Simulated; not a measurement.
# Os2Ge2Ca, PBE: a self-consistent calculation at fixed positions

Program: an electronic-structure code (development build), plane waves with its own PAW datasets. The cell is a known structure type with other elements put in, then strained and with its atoms displaced. It was generated, and needn't be a real material.

## Input

Lengths are in Å, energies in eV and positions fractional. Keys for the starting density, mixing and convergence are left out.

```yaml
crystal:
  lattice:
    - [-0.053726, 4.184465, 0.006485]
    - [4.052108, -0.053726, -0.007204]
    - [2.008283, 2.057185, -5.072208]
  atoms:
    - { symbol: Os, position: [0.737172, 0.278371, 0.501482] }
    - { symbol: Os, position: [0.242966, 0.734263, 0.514023] }
    - { symbol: Ge, position: [0.399963, 0.373901, 0.228965] }
    - { symbol: Ge, position: [0.607302, 0.59176, 0.777897] }
    - { symbol: Ca, position: [0.993615, 0.005029, 0.000263] }
kpoints:
  mp_grid: { grid: [5, 5, 4], shift: [0.5, 0.5, 0.5] }
magnetization:
  spin_polarized: false
scf:
  occupations: { method: fermi_dirac }
  lower_state_search: "off"
hamiltonian:
  pseudopotentials: { kind: paw }
  xc: pbe
basis:
  ecutwfc: 420
```

## Result

- Free energy: -33176.2932 eV per cell, -6635.2586 eV per atom (its zero depends on the PAW datasets)
- Energy extrapolated to zero smearing: -33176.2325 eV per cell
- Valence electrons: 70
- k-points at the start of the run: 50
- Spin: not polarised

Electrons near each atom are the smooth valence density's integral over a sphere (radii in Å: Os 1.40, Ge 1.40, Ca 1.40). The spheres may overlap, only waves up to 11 Å⁻¹ are summed, and the values aren't ionic charges.

| Atom | Electrons |
|---|---|
| Os 1 | 15.03 |
| Os 2 | 15.01 |
| Ge 3 | 13.60 |
| Ge 4 | 13.71 |
| Ca 5 | 8.59 |

Long-wave Fourier components of the smooth valence density, as its integral over the cell times exp(-iG·r), in electrons:

| h k l | d, Å | Re | Im |
|---|---|---|---|
| 0 0 1 | 5.072 | -14.5 | 1.18 |
| 1 0 0 | 3.872 | -11.1 | 0.65 |
| 1 0 1 | 3.863 | -7.70 | 0.97 |
| 0 1 1 | 3.767 | -7.20 | -1.80 |
| 0 1 0 | 3.758 | -13.1 | -1.89 |
| 1 -1 0 | 2.949 | 7.00 | -3.94 |
| 1 1 1 | 2.873 | 6.91 | 1.70 |
| 1 0 -1 | 2.634 | 13.2 | 0.16 |
| 1 0 2 | 2.626 | 13.7 | -0.44 |
| 0 1 2 | 2.600 | 13.6 | 0.59 |
| 0 1 -1 | 2.591 | 16.5 | 1.04 |
| 1 -1 -1 | 2.555 | 22.8 | 2.27 |
| 1 -1 1 | 2.544 | 21.5 | 0.82 |
| 0 0 2 | 2.536 | 2.74 | -0.73 |

This state isn't known to be the ground state.
